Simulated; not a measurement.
# Ca3NP, PBE: a self-consistent calculation at fixed positions

Program: an electronic-structure code (development build), plane waves with its own PAW datasets. The cell is strained, with displaced atoms. It was generated, and needn't be a real material.

## Input

Lengths are in Å, energies in eV and positions fractional. Keys for the starting density, mixing and convergence are left out.

```yaml
crystal:
  lattice:
    - [4.632553, 0.00193, 0.003343]
    - [0.00193, 4.626105, 0.002925]
    - [0.003343, 0.002925, 4.624304]
  atoms:
    - { symbol: Ca, position: [0.993484, 0.522754, 0.520326] }
    - { symbol: Ca, position: [0.480431, 0.983295, 0.492695] }
    - { symbol: Ca, position: [0.484662, 0.521966, 0.993081] }
    - { symbol: "N", position: [0.486187, 0.462554, 0.550719] }
    - { symbol: P, position: [0.018981, 0.013237, 0.977719] }
kpoints:
  mp_grid: { grid: [4, 4, 4], shift: [0.0, 0.5, 0.5] }
magnetization:
  spin_polarized: false
scf:
  occupations: { method: fermi_dirac }
  lower_state_search: "off"
hamiltonian:
  pseudopotentials: { kind: paw }
  xc: pbe
basis:
  ecutwfc: 420
```

## Result

- Free energy: -6594.8098 eV per cell, -1318.9620 eV per atom (its zero depends on the PAW datasets)
- Energy extrapolated to zero smearing: -6594.8098 eV per cell
- Valence electrons: 40
- k-points at the start of the run: 32
- Spin: not polarised

Electrons near each atom are the smooth valence density's integral over a sphere (radii in Å: Ca 1.40, N 1.02, P 1.39). The spheres may overlap, only waves up to 11 Å⁻¹ are summed, and the values aren't ionic charges.

| Atom | Electrons |
|---|---|
| Ca 1 | 8.65 |
| Ca 2 | 8.67 |
| Ca 3 | 8.78 |
| N 4 | 4.91 |
| P 5 | 4.35 |

Long-wave Fourier components of the smooth valence density, as its integral over the cell times exp(-iG·r), in electrons:

| h k l | d, Å | Re | Im |
|---|---|---|---|
| 1 0 0 | 4.633 | -8.55 | -2.17 |
| 0 1 0 | 4.626 | -8.39 | 1.52 |
| 0 0 1 | 4.624 | -8.32 | 2.88 |
| 1 0 1 | 3.275 | -0.06 | -0.15 |
| 1 1 0 | 3.275 | 0.04 | -0.21 |
| 0 1 1 | 3.273 | -0.10 | -2.14 |
| 1 -1 0 | 3.272 | -0.03 | -0.48 |
| 1 0 -1 | 3.270 | -0.26 | 0.09 |
| 0 1 -1 | 3.268 | -0.47 | 2.21 |
| 1 1 1 | 2.675 | 13.1 | 0.14 |
| 1 -1 1 | 2.671 | 13.5 | 3.57 |
| 1 -1 -1 | 2.671 | 13.1 | 1.62 |
| 1 1 -1 | 2.670 | 13.8 | -1.72 |
| 2 0 0 | 2.316 | 16.2 | 2.57 |

This state isn't known to be the ground state.
